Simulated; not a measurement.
# Ge4Nd4Co4, PBE: a self-consistent calculation at fixed positions

Program: an electronic-structure code (development build), plane waves with its own PAW datasets. The cell is strained, with displaced atoms. It was generated, and needn't be a real material.

## Input

Lengths are in Å, energies in eV and positions fractional. Keys for the starting density, mixing and convergence are left out.

```yaml
crystal:
  lattice:
    - [4.349231, 0.080164, -7.022723]
    - [0.03866, 3.989938, -0.025325]
    - [3.892851, -0.002845, 6.744253]
  atoms:
    - { symbol: Ge, position: [0.08078, 0.516377, 0.89999] }
    - { symbol: Ge, position: [0.585383, 0.423438, 0.400501] }
    - { symbol: Ge, position: [0.110846, 0.052956, 0.336281] }
    - { symbol: Ge, position: [0.645262, 0.927307, 0.862249] }
    - { symbol: Nd, position: [0.34002, 0.487323, 0.611487] }
    - { symbol: Nd, position: [0.819641, 0.482337, 0.152721] }
    - { symbol: Nd, position: [0.385437, 0.027655, 0.094565] }
    - { symbol: Nd, position: [0.948556, 0.038879, 0.57237] }
    - { symbol: Co, position: [0.037378, 0.025601, 0.019676] }
    - { symbol: Co, position: [0.496892, 0.953571, 0.498355] }
    - { symbol: Co, position: [0.263096, 0.497896, 0.253813] }
    - { symbol: Co, position: [0.750967, 0.52671, 0.751352] }
kpoints:
  mp_grid: { grid: [3, 5, 3], shift: [0.5, 0.0, 0.0] }
magnetization:
  spin_polarized: false
scf:
  occupations: { method: fermi_dirac }
  lower_state_search: "off"
hamiltonian:
  pseudopotentials: { kind: paw }
  xc: pbe
basis:
  ecutwfc: 420
```

## Result

- Free energy: -67006.6423 eV per cell, -5583.8869 eV per atom (its zero depends on the PAW datasets)
- Energy extrapolated to zero smearing: -67005.5409 eV per cell
- Valence electrons: 180
- k-points at the start of the run: 23
- Spin: not polarised

Electrons near each atom are the smooth valence density's integral over a sphere (radii in Å: Ge 1.40, Nd 1.40, Co 1.39). The spheres may overlap, only waves up to 11 Å⁻¹ are summed, and the values aren't ionic charges.

| Atom | Electrons |
|---|---|
| Ge 1 | 13.38 |
| Ge 2 | 13.35 |
| Ge 3 | 13.40 |
| Ge 4 | 13.25 |
| Nd 5 | 11.82 |
| Nd 6 | 11.69 |
| Nd 7 | 11.73 |
| Nd 8 | 11.62 |
| Co 9 | 16.99 |
| Co 10 | 16.90 |
| Co 11 | 17.02 |
| Co 12 | 16.84 |

Long-wave Fourier components of the smooth valence density, as its integral over the cell times exp(-iG·r), in electrons:

| h k l | d, Å | Re | Im |
|---|---|---|---|
| 1 0 0 | 7.276 | 1.58 | -5.12 |
| 1 0 -1 | 6.872 | 60.1 | 1.59 |
| 0 0 1 | 6.860 | -1.79 | -6.85 |
| 2 0 -1 | 4.121 | -12.9 | -7.18 |
| 1 0 1 | 4.114 | -0.78 | 0.73 |
| 0 1 0 | 3.989 | -1.29 | -4.12 |
| 1 0 -2 | 3.894 | 3.95 | -3.91 |
| 2 0 0 | 3.638 | 7.57 | -16.3 |
| 1 1 0 | 3.531 | -1.72 | -12.2 |
| 1 1 -1 | 3.467 | -13.9 | 14.4 |
| 1 -1 0 | 3.465 | 9.83 | 2.25 |
| 0 1 1 | 3.463 | -11.2 | 0.83 |
| 2 0 -2 | 3.436 | 1.81 | -9.81 |
| 0 1 -1 | 3.434 | 14.5 | 7.43 |

This state isn't known to be the ground state.
